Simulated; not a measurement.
# HfSnAg2Se4, a composed functional: a self-consistent calculation at fixed positions

Program: an electronic-structure code (development build), plane waves with its own PAW datasets. The cell is a known structure type with other elements put in, at an estimated volume. It was generated, and needn't be a real material.

## Input

Lengths are in Å, energies in eV and positions fractional. Keys for the starting density, mixing and convergence are left out.

```yaml
crystal:
  lattice:
    - [-3.475183, 3.66273, 4.07206]
    - [3.475183, -3.66273, 4.07206]
    - [3.475183, 3.66273, -4.07206]
  atoms:
    - { symbol: Hf, position: [0.0, 0.0, 0.0] }
    - { symbol: Sn, position: [0.5, 0.5, 0.0] }
    - { symbol: Ag, position: [0.69269, 0.19269, 0.5] }
    - { symbol: Ag, position: [0.30731, 0.80731, 0.5] }
    - { symbol: Se, position: [0.52386, 0.53313, 0.40103] }
    - { symbol: Se, position: [0.1321, 0.12283, 0.59897] }
    - { symbol: Se, position: [0.47614, 0.87717, 0.00927] }
    - { symbol: Se, position: [0.8679, 0.46687, 0.99073] }
kpoints:
  mp_grid: { grid: [4, 4, 4], shift: [0.5, 0.5, 0.5] }
magnetization:
  spin_polarized: false
scf:
  occupations: { method: fermi_dirac }
  lower_state_search: "off"
hamiltonian:
  pseudopotentials: { kind: paw }
  xc: { exchange: slater, correlation: vwn5 }
basis:
  ecutwfc: 420
```

## Result

- Free energy: -57808.4475 eV per cell, -7226.0559 eV per atom (its zero depends on the PAW datasets)
- Energy extrapolated to zero smearing: -57808.3408 eV per cell
- Valence electrons: 142
- k-points at the start of the run: 17
- Spin: not polarised

Electrons near each atom are the smooth valence density's integral over a sphere (radii in Å: Hf 1.40, Sn 1.40, Ag 1.40, Se 1.40). The spheres may overlap, only waves up to 11 Å⁻¹ are summed, and the values aren't ionic charges.

| Atom | Electrons |
|---|---|
| Hf 1 | 23.48 |
| Sn 2 | 12.54 |
| Ag 3 | 18.08 |
| Ag 4 | 18.08 |
| Se 5 | 15.06 |
| Se 6 | 15.06 |
| Se 7 | 15.06 |
| Se 8 | 15.06 |

Long-wave Fourier components of the smooth valence density, as its integral over the cell times exp(-iG·r), in electrons:

| h k l | d, Å | Re | Im |
|---|---|---|---|
| 0 1 -1 | 5.446 | -9.60 | 0.00 |
| 1 0 0 | 5.446 | -9.60 | 0.00 |
| 0 1 0 | 5.287 | 15.2 | 0.00 |
| 1 0 -1 | 5.287 | 15.2 | 0.00 |
| 0 0 1 | 5.042 | 5.56 | 0.00 |
| 1 -1 0 | 5.042 | 5.56 | 0.00 |
| 1 1 -1 | 4.072 | -20.7 | 0.00 |
| 1 -1 1 | 3.663 | 19.4 | 0.00 |
| 1 -1 -1 | 3.475 | 15.5 | 0.00 |
| 0 2 -1 | 3.168 | 43.6 | 33.9 |
| 1 1 0 | 3.168 | 43.6 | -33.9 |
| 1 1 -2 | 3.168 | 43.6 | -33.9 |
| 2 0 -1 | 3.168 | 43.6 | 33.9 |
| 0 1 -2 | 3.011 | 22.5 | 23.3 |

This state isn't known to be the ground state.
